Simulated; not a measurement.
# AuSn3O6, PBEsol: a self-consistent calculation at fixed positions

Program: an electronic-structure code (development build), plane waves with its own PAW datasets. The cell is a slab in vacuum. It was generated, and needn't be a real material.

## Input

Lengths are in Å, energies in eV and positions fractional. Keys for the starting density, mixing and convergence are left out.

```yaml
crystal:
  lattice:
    - [5.35638, 0.0, 0.0]
    - [0.023842, -3.704465, 0.0]
    - [0.0, 0.0, 23.16844898]
  atoms:
    - { symbol: Au, position: [0.02647, 0.720524, 0.53582772] }
    - { symbol: Sn, position: [0.510245, 0.008796, 0.6019681] }
    - { symbol: Sn, position: [0.557276, 0.437645, 0.47333364] }
    - { symbol: O, position: [0.353101, 0.931621, 0.50357348] }
    - { symbol: O, position: [0.714836, 0.540743, 0.57063757] }
    - { symbol: O, position: [0.735641, 0.408978, 0.3980319] }
    - { symbol: O, position: [0.277251, 0.43135, 0.40920234] }
    - { symbol: O, position: [0.828425, 0.960211, 0.48009394] }
    - { symbol: O, position: [0.263221, 0.507819, 0.59129327] }
    - { symbol: Sn, position: [0.998396, 0.924464, 0.39885318] }
kpoints:
  mp_grid: { grid: [4, 5, 1], shift: [0.5, 0.0, 0.0] }
magnetization:
  spin_polarized: false
scf:
  occupations: { method: fermi_dirac }
hamiltonian:
  pseudopotentials: { kind: paw }
  xc: pbesol
basis:
  ecutwfc: 420
efield:
  axis: 3
  dipole_correction: true
  amplitude: 0.256
```

## Result

- Free energy: -34213.9477 eV per cell, -3421.3948 eV per atom (its zero depends on the PAW datasets)
- Energy extrapolated to zero smearing: -34213.8994 eV per cell
- Valence electrons: 97
- k-points at the start of the run: 10
- Spin: not polarised

Electrons near each atom are the smooth valence density's integral over a sphere (radii in Å: Au 1.40, Sn 1.40, O 0.95). The spheres may overlap, only waves up to 11 Å⁻¹ are summed, and the values aren't ionic charges.

| Atom | Electrons |
|---|---|
| Au 1 | 18.45 |
| Sn 2 | 12.14 |
| Sn 3 | 12.34 |
| O 4 | 5.61 |
| O 5 | 5.62 |
| O 6 | 5.59 |
| O 7 | 5.51 |
| O 8 | 5.75 |
| O 9 | 5.61 |
| Sn 10 | 12.09 |

Long-wave Fourier components of the smooth valence density, as its integral over the cell times exp(-iG·r), in electrons:

| h k l | d, Å | Re | Im |
|---|---|---|---|
| 0 0 1 | 23.168 | -86.3 | 0.30 |
| 0 0 2 | 11.584 | 58.6 | -1.30 |
| 0 0 3 | 7.723 | -24.8 | 3.21 |
| 0 0 4 | 5.792 | -3.02 | -5.59 |
| 1 0 0 | 5.356 | 1.33 | 2.46 |
| 1 0 1 | 5.219 | 1.06 | -10.8 |
| 1 0 -1 | 5.219 | -4.17 | 5.98 |
| 1 0 2 | 4.862 | -2.28 | 13.8 |
| 1 0 -2 | 4.862 | 6.38 | -9.33 |
| 0 0 5 | 4.634 | 17.0 | 7.48 |
| 1 0 3 | 4.401 | 2.34 | -9.18 |
| 1 0 -3 | 4.401 | -7.11 | 5.04 |
| 1 0 4 | 3.933 | -1.95 | -1.65 |
| 1 0 -4 | 3.933 | 6.18 | 5.53 |

This state isn't known to be the ground state.
